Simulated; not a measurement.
# COSiH6, a composed functional: a self-consistent calculation at fixed positions

Program: an electronic-structure code (development build), plane waves with its own PAW datasets. The system is an isolated atom, molecule or cluster in a periodic box.

## Input

Lengths are in Å, energies in eV and positions fractional. Keys for the starting density, mixing and convergence are left out.

```yaml
crystal:
  lattice:
    - [15.700383, 0.0, 0.0]
    - [0.0, 14.709037, 0.0]
    - [0.0, 0.0, 14.153868]
  atoms:
    - { symbol: C, position: [0.412327797, 0.542087681, 0.4866965] }
    - { symbol: O, position: [0.489455859, 0.557134208, 0.521395916] }
    - { symbol: Si, position: [0.551840539, 0.463855877, 0.503520313] }
    - { symbol: H, position: [0.415653225, 0.534597618, 0.413201468] }
    - { symbol: H, position: [0.372500405, 0.602394164, 0.497539273] }
    - { symbol: H, position: [0.377431532, 0.482405012, 0.516594262] }
    - { symbol: H, position: [0.580967868, 0.423206626, 0.586798532] }
    - { symbol: H, position: [0.627499595, 0.48644182, 0.445135469] }
    - { symbol: H, position: [0.507689564, 0.397605836, 0.45392195] }
kpoints:
  mp_grid: { grid: [1, 1, 1], shift: [0.0, 0.0, 0.0] }
magnetization:
  spin_polarized: false
scf:
  occupations: { method: fermi_dirac }
  lower_state_search: "off"
hamiltonian:
  pseudopotentials: { kind: paw }
  xc: { exchange: r2scan, correlation: pbe }
basis:
  ecutwfc: 500
```

## Result

- Free energy: -1555.7214 eV per cell, -172.8579 eV per atom (its zero depends on the PAW datasets)
- Energy extrapolated to zero smearing: -1555.7214 eV per cell
- Valence electrons: 20
- k-points at the start of the run: 1
- Spin: not polarised

Electrons near each atom are the smooth valence density's integral over a sphere (radii in Å: C 1.06, O 0.95, Si 1.40, H 0.66). The spheres may overlap, only waves up to 11 Å⁻¹ are summed, and the values aren't ionic charges.

| Atom | Electrons |
|---|---|
| C 1 | 5.09 |
| O 2 | 6.07 |
| Si 3 | 4.72 |
| H 4 | 0.96 |
| H 5 | 0.89 |
| H 6 | 0.87 |
| H 7 | 0.79 |
| H 8 | 0.74 |
| H 9 | 0.81 |

Long-wave Fourier components of the smooth valence density, as its integral over the cell times exp(-iG·r), in electrons:

| h k l | d, Å | Re | Im |
|---|---|---|---|
| 1 0 0 | 15.700 | -17.7 | -1.84 |
| 0 1 0 | 14.709 | -18.4 | 1.87 |
| 0 0 1 | 14.154 | -19.0 | 0.05 |
| 1 1 0 | 10.734 | 17.8 | 0.02 |
| 1 -1 0 | 10.734 | 14.5 | 3.36 |
| 1 0 1 | 10.513 | 16.5 | 1.69 |
| 1 0 -1 | 10.513 | 17.1 | 2.06 |
| 0 1 1 | 10.199 | 17.4 | -1.94 |
| 0 1 -1 | 10.199 | 17.5 | -1.89 |
| 1 1 1 | 8.553 | -16.6 | 0.15 |
| 1 1 -1 | 8.553 | -17.3 | -0.17 |
| 1 -1 1 | 8.553 | -13.7 | -3.28 |
| 1 -1 -1 | 8.553 | -14.0 | -3.57 |
| 2 0 0 | 7.850 | 11.9 | 2.86 |

This state isn't known to be the ground state.
